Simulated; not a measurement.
# As4KClO5, r2SCAN: a self-consistent calculation at fixed positions

Program: an electronic-structure code (development build), plane waves with its own PAW datasets. The cell is a crystal's, with a point defect. It was generated, and needn't be a real material.

## Input

Lengths are in Å, energies in eV and positions fractional. Keys for the starting density, mixing and convergence are left out.

```yaml
crystal:
  lattice:
    - [5.278524, 0.020303, -0.003355]
    - [-2.621679, 4.505589, -0.000951]
    - [-0.005681, -0.00514, 8.944177]
  atoms:
    - { symbol: As, position: [0.338271, 0.69086, 0.306083] }
    - { symbol: As, position: [0.675997, 0.370205, 0.288665] }
    - { symbol: As, position: [0.315397, 0.686927, 0.68719] }
    - { symbol: As, position: [0.672661, 0.366586, 0.711337] }
    - { symbol: K, position: [0.006413, 0.038962, 0.005539] }
    - { symbol: Cl, position: [0.034955, 0.020254, 0.483883] }
    - { symbol: O, position: [0.509916, 0.492187, 0.180114] }
    - { symbol: O, position: [0.978544, 0.474223, 0.183911] }
    - { symbol: O, position: [0.506386, 0.01502, 0.201489] }
    - { symbol: O, position: [0.467485, 0.997607, 0.813367] }
    - { symbol: O, position: [0.987008, 0.499832, 0.805758] }
kpoints:
  mp_grid: { grid: [4, 4, 2], shift: [0.5, 0.5, 0.0] }
magnetization:
  spin_polarized: false
scf:
  occupations: { method: fermi_dirac }
  lower_state_search: "off"
hamiltonian:
  pseudopotentials: { kind: paw }
  xc: r2scan
basis:
  ecutwfc: 500
```

## Result

- Free energy: -24926.2214 eV per cell, -2266.0201 eV per atom (its zero depends on the PAW datasets)
- Energy extrapolated to zero smearing: -24926.2192 eV per cell
- Valence electrons: 106
- k-points at the start of the run: 16
- Spin: not polarised

Electrons near each atom are the smooth valence density's integral over a sphere (radii in Å: As 1.40, K 1.40, Cl 1.28, O 0.95). The spheres may overlap, only waves up to 11 Å⁻¹ are summed, and the values aren't ionic charges.

| Atom | Electrons |
|---|---|
| As 1 | 14.47 |
| As 2 | 16.05 |
| As 3 | 14.45 |
| As 4 | 14.78 |
| K 5 | 7.79 |
| Cl 6 | 6.16 |
| O 7 | 5.87 |
| O 8 | 5.82 |
| O 9 | 5.87 |
| O 10 | 5.74 |
| O 11 | 5.87 |

Long-wave Fourier components of the smooth valence density, as its integral over the cell times exp(-iG·r), in electrons:

| h k l | d, Å | Re | Im |
|---|---|---|---|
| 0 0 1 | 8.944 | -4.60 | -6.45 |
| 1 0 0 | 4.573 | -15.9 | -0.61 |
| 1 -1 0 | 4.542 | -28.0 | -5.69 |
| 0 1 0 | 4.516 | -19.2 | 0.68 |
| 0 0 2 | 4.472 | -45.8 | -4.08 |
| 1 0 -1 | 4.074 | 3.86 | -1.95 |
| 1 0 1 | 4.069 | 8.46 | 8.87 |
| 1 -1 -1 | 4.051 | 2.01 | 5.92 |
| 1 -1 1 | 4.049 | 5.10 | -6.17 |
| 0 1 -1 | 4.033 | 7.12 | -8.64 |
| 0 1 1 | 4.029 | 4.58 | -1.53 |
| 1 0 -2 | 3.200 | 27.4 | -6.78 |
| 1 0 2 | 3.195 | 27.9 | -1.85 |
| 1 -1 -2 | 3.187 | 34.6 | 9.83 |

This state isn't known to be the ground state.
